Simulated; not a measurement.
# In2Sb4Rh8Br2, r2SCAN: a self-consistent calculation at fixed positions

Program: an electronic-structure code (development build), plane waves with its own PAW datasets. The cell is a known structure type with other elements put in, then strained and with its atoms displaced. It was generated, and needn't be a real material.

## Input

Lengths are in Å, energies in eV and positions fractional. Keys for the starting density, mixing and convergence are left out.

```yaml
crystal:
  lattice:
    - [-0.043853, 3.558585, -0.028309]
    - [9.610505, -1.8937, 0.165837]
    - [-4.368908, 1.903894, -9.611013]
  atoms:
    - { symbol: In, position: [0.340331, 0.114455, 0.440368] }
    - { symbol: In, position: [0.662373, 0.893595, 0.56625] }
    - { symbol: Sb, position: [0.046006, 0.308781, 0.224084] }
    - { symbol: Sb, position: [0.969774, 0.687002, 0.783767] }
    - { symbol: Sb, position: [0.713309, 0.315497, 0.908234] }
    - { symbol: Sb, position: [0.283142, 0.687309, 0.098995] }
    - { symbol: Rh, position: [0.206895, 0.07828, 0.654389] }
    - { symbol: Rh, position: [0.789788, 0.924703, 0.338502] }
    - { symbol: Rh, position: [0.316024, 0.505176, 0.869987] }
    - { symbol: Rh, position: [0.68661, 0.494258, 0.135632] }
    - { symbol: Rh, position: [0.08616, 0.183173, 0.978933] }
    - { symbol: Rh, position: [0.886402, 0.820206, 0.032306] }
    - { symbol: Rh, position: [0.449166, 0.136595, 0.207492] }
    - { symbol: Rh, position: [0.561931, 0.85968, 0.790985] }
    - { symbol: Br, position: [0.881331, 0.320575, 0.539467] }
    - { symbol: Br, position: [0.114718, 0.67068, 0.461139] }
kpoints:
  mp_grid: { grid: [5, 2, 2], shift: [0.5, 0.0, 0.5] }
magnetization:
  spin_polarized: false
scf:
  occupations: { method: fermi_dirac }
  lower_state_search: "off"
hamiltonian:
  pseudopotentials: { kind: paw }
  xc: r2scan
basis:
  ecutwfc: 500
```

## Result

- Free energy: -94122.7459 eV per cell, -5882.6716 eV per atom (its zero depends on the PAW datasets)
- Energy extrapolated to zero smearing: -94122.6083 eV per cell
- Valence electrons: 236
- k-points at the start of the run: 10
- Spin: not polarised

Electrons near each atom are the smooth valence density's integral over a sphere (radii in Å: In 1.40, Sb 1.40, Rh 1.40, Br 1.40). The spheres may overlap, only waves up to 11 Å⁻¹ are summed, and the values aren't ionic charges.

| Atom | Electrons |
|---|---|
| In 1 | 12.03 |
| In 2 | 11.96 |
| Sb 3 | 13.53 |
| Sb 4 | 13.47 |
| Sb 5 | 13.56 |
| Sb 6 | 13.56 |
| Rh 7 | 16.47 |
| Rh 8 | 16.37 |
| Rh 9 | 16.42 |
| Rh 10 | 16.42 |
| Rh 11 | 16.50 |
| Rh 12 | 16.50 |
| Rh 13 | 16.46 |
| Rh 14 | 16.41 |
| Br 15 | 6.24 |
| Br 16 | 6.17 |

Long-wave Fourier components of the smooth valence density, as its integral over the cell times exp(-iG·r), in electrons:

| h k l | d, Å | Re | Im |
|---|---|---|---|
| 0 0 1 | 9.526 | 37.8 | -2.03 |
| 0 1 0 | 8.671 | 22.0 | -0.87 |
| 0 1 -1 | 8.455 | -19.6 | 1.56 |
| 0 1 1 | 5.372 | -56.3 | 0.47 |
| 0 1 -2 | 5.219 | -2.20 | 0.40 |
| 0 2 -1 | 4.791 | -18.2 | 1.01 |
| 0 0 2 | 4.763 | -2.14 | -2.44 |
| 0 2 0 | 4.335 | -13.5 | -0.58 |
| 0 2 -2 | 4.228 | 3.34 | -1.38 |
| 0 1 2 | 3.580 | 1.68 | -4.66 |
| 0 1 -3 | 3.503 | -11.2 | -2.37 |
| 1 -1 1 | 3.502 | -0.85 | 1.03 |
| 1 0 0 | 3.461 | 4.83 | 1.73 |
| 0 2 1 | 3.432 | -25.2 | 1.48 |

This state isn't known to be the ground state.
